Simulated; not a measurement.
# Te2N4C2, a composed functional: a self-consistent calculation at fixed positions

Program: an electronic-structure code (development build), plane waves with its own PAW datasets. The cell is a known structure type with other elements put in, at an estimated volume. It was generated, and needn't be a real material.

## Input

Lengths are in Å, energies in eV and positions fractional. Keys for the starting density, mixing and convergence are left out.

```yaml
crystal:
  lattice:
    - [1.935519, 3.352416, 0.0]
    - [-1.935519, 3.352416, 0.0]
    - [0.0, 0.0, 11.132446]
  atoms:
    - { symbol: Te, position: [0.0, 0.0, 0.5] }
    - { symbol: Te, position: [0.0, 0.0, 0.0] }
    - { symbol: "N", position: [0.6667, 0.6666, 0.3795] }
    - { symbol: "N", position: [0.3334, 0.3333, 0.8795] }
    - { symbol: "N", position: [0.6667, 0.6666, 0.1205] }
    - { symbol: "N", position: [0.3333, 0.3333, 0.6205] }
    - { symbol: C, position: [0.6667, 0.6666, 0.25] }
    - { symbol: C, position: [0.3334, 0.3333, 0.75] }
kpoints:
  mp_grid: { grid: [5, 5, 2], shift: [0.0, 0.0, 0.5] }
magnetization:
  spin_polarized: false
scf:
  occupations: { method: gaussian, width: 0.29 }
  lower_state_search: "off"
hamiltonian:
  pseudopotentials: { kind: paw }
  xc: { exchange: pbe, correlation: none }
basis:
  ecutwfc: 420
```

## Result

- Free energy: -15797.5064 eV per cell, -1974.6883 eV per atom (its zero depends on the PAW datasets)
- Energy extrapolated to zero smearing: -15797.3709 eV per cell
- Valence electrons: 60
- k-points at the start of the run: 25
- Spin: not polarised

Electrons near each atom are the smooth valence density's integral over a sphere (radii in Å: Te 1.40, N 1.02, C 1.06). The spheres may overlap, only waves up to 11 Å⁻¹ are summed, and the values aren't ionic charges.

| Atom | Electrons |
|---|---|
| Te 1 | 13.74 |
| Te 2 | 13.74 |
| N 3 | 4.77 |
| N 4 | 4.77 |
| N 5 | 4.77 |
| N 6 | 4.77 |
| C 7 | 4.04 |
| C 8 | 4.04 |

Long-wave Fourier components of the smooth valence density, as its integral over the cell times exp(-iG·r), in electrons:

| h k l | d, Å | Re | Im |
|---|---|---|---|
| 0 0 2 | 5.566 | 20.8 | 0.00 |
| 0 1 0 | 3.352 | 10.6 | 0.00 |
| 1 0 0 | 3.352 | 10.6 | 0.00 |
| 1 1 0 | 3.352 | 10.6 | 0.00 |
| 0 1 1 | 3.210 | 12.3 | 0.00 |
| 0 1 -1 | 3.210 | -12.3 | 0.00 |
| 1 0 1 | 3.210 | 12.3 | 0.00 |
| 1 0 -1 | 3.210 | -12.3 | 0.00 |
| 1 1 1 | 3.210 | -12.3 | 0.00 |
| 1 1 -1 | 3.210 | 12.3 | 0.00 |
| 0 1 2 | 2.872 | 19.5 | 0.00 |
| 0 1 -2 | 2.872 | 19.5 | 0.00 |
| 1 0 2 | 2.872 | 19.5 | 0.00 |
| 1 0 -2 | 2.872 | 19.5 | 0.00 |

This state isn't known to be the ground state.
